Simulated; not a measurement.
# CeRh2Si2, a composed functional +U: a self-consistent calculation at fixed positions

Program: an electronic-structure code (development build), plane waves with its own PAW datasets. The cell is a known structure type with other elements put in, then strained and with its atoms displaced. It was generated, and needn't be a real material.

## Input

Lengths are in Å, energies in eV and positions fractional. Keys for the starting density, mixing and convergence are left out.

```yaml
crystal:
  lattice:
    - [0.03908, 4.160631, 0.055797]
    - [4.12933, 0.03908, 0.020402]
    - [2.0603, 2.034479, -4.82526]
  atoms:
    - { symbol: Ce, position: [0.001212, 0.996501, 0.99811] }
    - { symbol: Rh, position: [0.758581, 0.258755, 0.496181] }
    - { symbol: Rh, position: [0.253137, 0.745793, 0.509536] }
    - { symbol: Si, position: [0.380818, 0.377211, 0.250464] }
    - { symbol: Si, position: [0.623036, 0.627243, 0.749778] }
kpoints:
  mp_grid: { grid: [5, 5, 4], shift: [0.0, 0.5, 0.5] }
magnetization:
  spin_polarized: false
scf:
  occupations: { method: methfessel_paxton, width: 0.0258 }
hamiltonian:
  pseudopotentials: { kind: paw }
  xc: { exchange: { slater: 0.57, pbe: 0.43 }, correlation: pbe }
  hubbard:
    projectors: atomic
    sites:
      - { species: Ce, l: f, u_eff: 6.62 }
      - { species: Rh, l: d, u_eff: 3.42 }
basis:
  ecutwfc: 420
```

## Result

- Free energy: -20268.0301 eV per cell, -4053.6060 eV per atom (its zero depends on the PAW datasets)
- Energy extrapolated to zero smearing: -20268.0301 eV per cell
- Valence electrons: 54
- k-points at the start of the run: 50
- Spin: not polarised

Electrons near each atom are the smooth valence density's integral over a sphere (radii in Å: Ce 1.40, Rh 1.40, Si 1.40). The spheres may overlap, only waves up to 11 Å⁻¹ are summed, and the values aren't ionic charges.

| Atom | Electrons |
|---|---|
| Ce 1 | 9.24 |
| Rh 2 | 16.62 |
| Rh 3 | 16.63 |
| Si 4 | 3.80 |
| Si 5 | 3.85 |

Eigenvalues of the Hubbard occupation matrices (for one spin):

- Ce 1 4f: 0.01 0.01 0.01 0.01 0.01 0.01 0.36
- Rh 2 4d: 0.86 0.90 0.93 0.93 0.94
- Rh 3 4d: 0.86 0.90 0.93 0.93 0.94

Long-wave Fourier components of the smooth valence density, as its integral over the cell times exp(-iG·r), in electrons:

| h k l | d, Å | Re | Im |
|---|---|---|---|
| 0 0 1 | 4.862 | -20.2 | 0.61 |
| 1 0 0 | 3.861 | 4.17 | -0.03 |
| 0 1 0 | 3.813 | 2.71 | 0.20 |
| 1 0 1 | 3.788 | 4.45 | 0.02 |
| 0 1 1 | 3.787 | 3.70 | 0.25 |
| 1 1 1 | 2.958 | -14.9 | 1.54 |
| 1 -1 0 | 2.903 | -14.9 | 0.36 |
| 1 0 -1 | 2.590 | 3.04 | -0.05 |
| 0 1 -1 | 2.561 | 5.54 | 0.03 |
| 1 1 0 | 2.556 | 21.5 | -0.90 |
| 0 1 2 | 2.538 | 4.70 | 0.10 |
| 1 0 2 | 2.524 | 2.66 | 0.13 |
| 1 -1 -1 | 2.506 | 21.0 | -0.21 |
| 1 1 2 | 2.498 | 20.8 | -1.45 |

This state isn't known to be the ground state.
